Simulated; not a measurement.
# Sn2Co3, PBE: a self-consistent calculation at fixed positions

Program: an electronic-structure code (development build), plane waves with its own PAW datasets. The cell is a crystal's, with a point defect. It was generated, and needn't be a real material.

## Input

Lengths are in Å, energies in eV and positions fractional. Keys for the starting density, mixing and convergence are left out.

```yaml
crystal:
  lattice:
    - [3.982185, 0.001405, -0.08863]
    - [-1.989876, 3.373637, 0.031492]
    - [-0.111731, -0.018666, 5.246033]
  atoms:
    - { symbol: Sn, position: [0.354807, 0.695272, 0.255512] }
    - { symbol: Sn, position: [0.680446, 0.317198, 0.755591] }
    - { symbol: Co, position: [0.653794, 0.312816, 0.249147] }
    - { symbol: Co, position: [0.981281, 0.989528, 0.013223] }
    - { symbol: Co, position: [0.996191, 0.989411, 0.491371] }
kpoints:
  mp_grid: { grid: [5, 5, 4], shift: [0.0, 0.0, 0.0] }
magnetization:
  spin_polarized: false
scf:
  occupations: { method: fermi_dirac }
  lower_state_search: "off"
hamiltonian:
  pseudopotentials: { kind: paw }
  xc: pbe
basis:
  ecutwfc: 420
```

## Result

- Free energy: -27425.1089 eV per cell, -5485.0218 eV per atom (its zero depends on the PAW datasets)
- Energy extrapolated to zero smearing: -27425.0059 eV per cell
- Valence electrons: 79
- k-points at the start of the run: 51
- Spin: not polarised

Electrons near each atom are the smooth valence density's integral over a sphere (radii in Å: Sn 1.40, Co 1.39). The spheres may overlap, only waves up to 11 Å⁻¹ are summed, and the values aren't ionic charges.

| Atom | Electrons |
|---|---|
| Sn 1 | 13.10 |
| Sn 2 | 12.50 |
| Co 3 | 17.73 |
| Co 4 | 17.02 |
| Co 5 | 17.01 |

Long-wave Fourier components of the smooth valence density, as its integral over the cell times exp(-iG·r), in electrons:

| h k l | d, Å | Re | Im |
|---|---|---|---|
| 0 0 1 | 5.242 | 0.06 | -17.4 |
| 1 0 0 | 3.429 | 9.77 | 14.1 |
| 1 -1 0 | 3.427 | 8.80 | -10.4 |
| 0 1 0 | 3.374 | 14.9 | -10.3 |
| 1 0 -1 | 2.925 | 2.98 | -5.24 |
| 1 -1 -1 | 2.914 | -2.32 | -3.48 |
| 0 1 -1 | 2.847 | -3.20 | -3.04 |
| 0 1 1 | 2.828 | 3.01 | 1.88 |
| 1 -1 1 | 2.825 | 1.94 | 4.78 |
| 1 0 1 | 2.817 | -2.93 | 8.43 |
| 0 0 2 | 2.621 | -2.98 | 0.22 |
| 1 0 -2 | 2.125 | 31.2 | -6.57 |
| 1 -1 -2 | 2.117 | 31.9 | 8.99 |
| 0 1 -2 | 2.077 | 27.4 | 11.0 |

This state isn't known to be the ground state.
